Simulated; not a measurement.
# Er4Cu4S8, a composed functional: a self-consistent calculation at fixed positions

Program: an electronic-structure code (development build), plane waves with its own PAW datasets. The cell is a known structure type with other elements put in, at an estimated volume. It was generated, and needn't be a real material.

## Input

Lengths are in Å, energies in eV and positions fractional. Keys for the starting density, mixing and convergence are left out.

```yaml
crystal:
  lattice:
    - [6.438782, 0.0, 0.0]
    - [0.0, 7.094423, 0.0]
    - [-1.018489, 0.0, 6.666719]
  atoms:
    - { symbol: Er, position: [0.80755, 0.05263, 0.19761] }
    - { symbol: Er, position: [0.19245, 0.55263, 0.30239] }
    - { symbol: Er, position: [0.19245, 0.94737, 0.80239] }
    - { symbol: Er, position: [0.80755, 0.44737, 0.69761] }
    - { symbol: Cu, position: [0.4135, 0.1558, 0.4372] }
    - { symbol: Cu, position: [0.5865, 0.6558, 0.0628] }
    - { symbol: Cu, position: [0.5865, 0.8442, 0.5628] }
    - { symbol: Cu, position: [0.4135, 0.3442, 0.9372] }
    - { symbol: S, position: [0.4116, 0.6161, 0.7196] }
    - { symbol: S, position: [0.5884, 0.1161, 0.7804] }
    - { symbol: S, position: [0.5884, 0.3839, 0.2804] }
    - { symbol: S, position: [0.4116, 0.8839, 0.2196] }
    - { symbol: S, position: [0.0832, 0.2279, 0.5008] }
    - { symbol: S, position: [0.9168, 0.7279, 0.9992] }
    - { symbol: S, position: [0.9168, 0.7721, 0.4992] }
    - { symbol: S, position: [0.0832, 0.2721, 0.0008] }
kpoints:
  mp_grid: { grid: [3, 3, 3], shift: [0.0, 0.5, 0.0] }
magnetization:
  spin_polarized: false
scf:
  occupations: { method: fermi_dirac }
  lower_state_search: "off"
hamiltonian:
  pseudopotentials: { kind: paw }
  xc: { exchange: rpw86, correlation: lyp }
basis:
  ecutwfc: 420
```

## Result

- Free energy: -82549.6425 eV per cell, -5159.3527 eV per atom (its zero depends on the PAW datasets)
- Energy extrapolated to zero smearing: -82548.5488 eV per cell
- Valence electrons: 212
- k-points at the start of the run: 10
- Spin: not polarised

Electrons near each atom are the smooth valence density's integral over a sphere (radii in Å: Er 1.40, Cu 1.40, S 1.32). The spheres may overlap, only waves up to 11 Å⁻¹ are summed, and the values aren't ionic charges.

| Atom | Electrons |
|---|---|
| Er 1 | 19.93 |
| Er 2 | 19.93 |
| Er 3 | 19.93 |
| Er 4 | 19.93 |
| Cu 5 | 18.73 |
| Cu 6 | 18.73 |
| Cu 7 | 18.73 |
| Cu 8 | 18.73 |
| S 9 | 5.48 |
| S 10 | 5.48 |
| S 11 | 5.48 |
| S 12 | 5.48 |
| S 13 | 5.47 |
| S 14 | 5.47 |
| S 15 | 5.47 |
| S 16 | 5.47 |

Long-wave Fourier components of the smooth valence density, as the integral over the cell of the density times exp(-iG·r), in electrons:

| h k l | d, Å | Re | Im |
|---|---|---|---|
| 1 0 0 | 6.365 | -32.5 | 0.00 |
| 0 1 1 | 4.858 | -12.6 | 0.00 |
| 0 1 -1 | 4.858 | -12.6 | 0.00 |
| 1 1 0 | 4.738 | -9.67 | 0.00 |
| 1 -1 0 | 4.738 | 9.67 | 0.00 |
| 1 1 -1 | 4.085 | -11.6 | 0.00 |
| 1 -1 -1 | 4.085 | -11.6 | 0.00 |
| 1 1 1 | 3.672 | 73.2 | 0.00 |
| 1 -1 1 | 3.672 | 73.2 | 0.00 |
| 0 2 0 | 3.547 | 15.1 | 0.00 |
| 0 0 2 | 3.333 | -5.09 | 0.00 |
| 2 0 0 | 3.183 | -6.05 | 0.00 |
| 1 0 -2 | 3.155 | -86.9 | 0.00 |
| 0 2 1 | 3.131 | -44.5 | 0.00 |

This state isn't known to be the ground state. Spin polarisation was switched off, and a magnetic state may lie much lower.
